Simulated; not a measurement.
# Co4Hg2Se6, a composed functional: a self-consistent calculation at fixed positions

Program: an electronic-structure code (development build), plane waves with its own PAW datasets. The cell is a slab in vacuum. It was generated, and needn't be a real material.

## Input

Lengths are in Å, energies in eV and positions fractional. Keys for the starting density, mixing and convergence are left out.

```yaml
crystal:
  lattice:
    - [10.264845, 0.0, 0.0]
    - [-0.00456, -5.228461, 0.0]
    - [0.0, 0.0, 21.21580506]
  atoms:
    - { symbol: Co, position: [0.451703, 0.016788, 0.59935529], spin: 3.0 }
    - { symbol: Co, position: [0.706833, 0.986575, 0.48142688], spin: 3.0 }
    - { symbol: Co, position: [0.206324, 0.978894, 0.47909862], spin: 3.0 }
    - { symbol: Co, position: [0.963297, 0.017138, 0.59764139], spin: 3.0 }
    - { symbol: Hg, position: [0.462541, 0.365842, 0.43971022], spin: 0.0 }
    - { symbol: Hg, position: [0.960258, 0.65017, 0.51676672], spin: 0.0 }
    - { symbol: Se, position: [0.953004, 0.226978, 0.44136944], spin: 0.0 }
    - { symbol: Se, position: [0.190941, 0.245783, 0.55111579], spin: 0.0 }
    - { symbol: Se, position: [0.722873, 0.254562, 0.55991977], spin: 0.0 }
    - { symbol: Se, position: [0.451462, 0.740381, 0.51495333], spin: 0.0 }
    - { symbol: Se, position: [0.6948, 0.759569, 0.40064471], spin: 0.0 }
    - { symbol: Se, position: [0.221068, 0.732153, 0.40110722], spin: 0.0 }
kpoints:
  mp_grid: { grid: [2, 4, 1], shift: [0.5, 0.5, 0.0] }
magnetization:
  spin_polarized: true
scf:
  occupations: { method: gaussian, width: 0.0153 }
hamiltonian:
  pseudopotentials: { kind: paw }
  xc:
    exchange: { pbe: { weight: 1.0, kappa: 0.655, mu: 0.1897 } }
    correlation: lda
efield:
  axis: 3
  dipole_correction: true
basis:
  ecutwfc: 420
```

## Result

- Free energy: -81209.0070 eV per cell, -6767.4173 eV per atom (its zero depends on the PAW datasets)
- Energy extrapolated to zero smearing: -81209.0070 eV per cell
- Valence electrons: 204
- k-points at the start of the run: 4
- Spin: collinear

Electrons near each atom are the smooth valence density's integral over a sphere (radii in Å: Co 1.39, Hg 1.40, Se 1.40). The spheres may overlap, only waves up to 11 Å⁻¹ are summed, and the values aren't ionic charges. The spin moments are the program's own, from other spheres that don't overlap.

| Atom | Electrons | Spin moment, μB |
|---|---|---|
| Co 1 | 15.97 | 1.95 |
| Co 2 | 16.72 | -1.65 |
| Co 3 | 16.87 | -1.57 |
| Co 4 | 15.88 | 2.02 |
| Hg 5 | 18.49 | -0.02 |
| Hg 6 | 18.53 | -0.02 |
| Se 7 | 14.68 | 0.15 |
| Se 8 | 15.12 | -0.01 |
| Se 9 | 14.98 | -0.01 |
| Se 10 | 14.94 | 0.08 |
| Se 11 | 15.01 | -0.17 |
| Se 12 | 14.99 | -0.16 |

Long-wave Fourier components of the smooth valence density, as its integral over the cell times exp(-iG·r), in electrons:

| h k l | d, Å | Re | Im |
|---|---|---|---|
| 0 0 1 | 21.216 | -185 | -1.83 |
| 0 0 2 | 10.608 | 135 | 3.06 |
| 1 0 0 | 10.265 | 0.92 | -0.81 |
| 1 0 1 | 9.240 | -2.60 | 5.02 |
| 1 0 -1 | 9.240 | -0.56 | -3.48 |
| 1 0 2 | 7.377 | 5.02 | -8.21 |
| 1 0 -2 | 7.377 | 1.41 | 6.80 |
| 0 0 3 | 7.072 | -72.5 | -3.56 |
| 1 0 3 | 5.824 | -7.10 | 9.82 |
| 1 0 -3 | 5.824 | -2.79 | -8.38 |
| 0 0 4 | 5.304 | 16.2 | 3.72 |
| 0 1 0 | 5.229 | 39.4 | 1.14 |
| 2 0 0 | 5.132 | 5.39 | 2.94 |
| 0 1 1 | 5.077 | -19.0 | 16.3 |

A later search on this cell and these settings reached a state 2.5 meV per atom lower, so the state above isn't the ground state.
